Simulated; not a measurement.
# Bi2Pb3Se2S4, r2SCAN: a self-consistent calculation at fixed positions

Program: an electronic-structure code (development build), plane waves with its own PAW datasets. The cell is a known structure type with other elements put in, then strained and with its atoms displaced. It was generated, and needn't be a real material.

## Input

Lengths are in Å, energies in eV and positions fractional. Keys for the starting density, mixing and convergence are left out.

```yaml
crystal:
  lattice:
    - [4.192918, 0.04138, -0.097126]
    - [-2.060622, 3.598311, -0.017479]
    - [-2.55101, 0.819372, 19.16399]
  atoms:
    - { symbol: Bi, position: [0.047817, 0.889381, 0.178906] }
    - { symbol: Bi, position: [0.997367, 0.073164, 0.848265] }
    - { symbol: Pb, position: [0.83044, 0.204813, 0.343332] }
    - { symbol: Pb, position: [0.327882, 0.86019, 0.678156] }
    - { symbol: Pb, position: [0.581152, 0.492005, 0.521115] }
    - { symbol: Se, position: [0.598403, 0.271698, 0.06371] }
    - { symbol: Se, position: [0.143281, 0.581094, 0.915725] }
    - { symbol: S, position: [0.443755, 0.584492, 0.244802] }
    - { symbol: S, position: [0.632899, 0.463743, 0.740601] }
    - { symbol: S, position: [0.027391, 0.844728, 0.397493] }
    - { symbol: S, position: [0.835925, 0.170458, 0.589835] }
kpoints:
  mp_grid: { grid: [5, 5, 1], shift: [0.5, 0.5, 0.5] }
magnetization:
  spin_polarized: false
scf:
  occupations: { method: fermi_dirac }
  lower_state_search: "off"
hamiltonian:
  pseudopotentials: { kind: paw }
  xc: r2scan
basis:
  ecutwfc: 500
```

## Result

- Free energy: -75163.5080 eV per cell, -6833.0462 eV per atom (its zero depends on the PAW datasets)
- Energy extrapolated to zero smearing: -75163.4661 eV per cell
- Valence electrons: 128
- k-points at the start of the run: 13
- Spin: not polarised

Electrons near each atom are the smooth valence density's integral over a sphere (radii in Å: Bi 1.40, Pb 1.40, Se 1.40, S 1.32). The spheres may overlap, only waves up to 11 Å⁻¹ are summed, and the values aren't ionic charges.

| Atom | Electrons |
|---|---|
| Bi 1 | 12.63 |
| Bi 2 | 12.89 |
| Pb 3 | 12.26 |
| Pb 4 | 12.07 |
| Pb 5 | 12.06 |
| Se 6 | 14.72 |
| Se 7 | 15.21 |
| S 8 | 5.36 |
| S 9 | 5.39 |
| S 10 | 5.61 |
| S 11 | 5.52 |

Long-wave Fourier components of the smooth valence density, as its integral over the cell times exp(-iG·r), in electrons:

| h k l | d, Å | Re | Im |
|---|---|---|---|
| 0 0 1 | 19.112 | 6.14 | 2.86 |
| 0 0 2 | 9.556 | -2.68 | 2.24 |
| 0 0 3 | 6.371 | -4.20 | 7.28 |
| 0 0 4 | 4.778 | -17.2 | -0.26 |
| 0 0 5 | 3.822 | -17.6 | 0.81 |
| 1 0 -1 | 3.652 | -2.54 | -9.02 |
| 1 0 0 | 3.633 | 7.91 | 2.92 |
| 0 1 0 | 3.618 | -0.29 | -5.51 |
| 1 -1 -1 | 3.594 | -0.33 | 0.66 |
| 0 1 1 | 3.572 | -6.89 | -6.41 |
| 1 -1 0 | 3.558 | -7.35 | -10.2 |
| 1 0 -2 | 3.543 | -13.3 | -19.0 |
| 0 1 -1 | 3.538 | 5.43 | -0.03 |
| 1 -1 -2 | 3.506 | 19.8 | -6.33 |

This state isn't known to be the ground state.
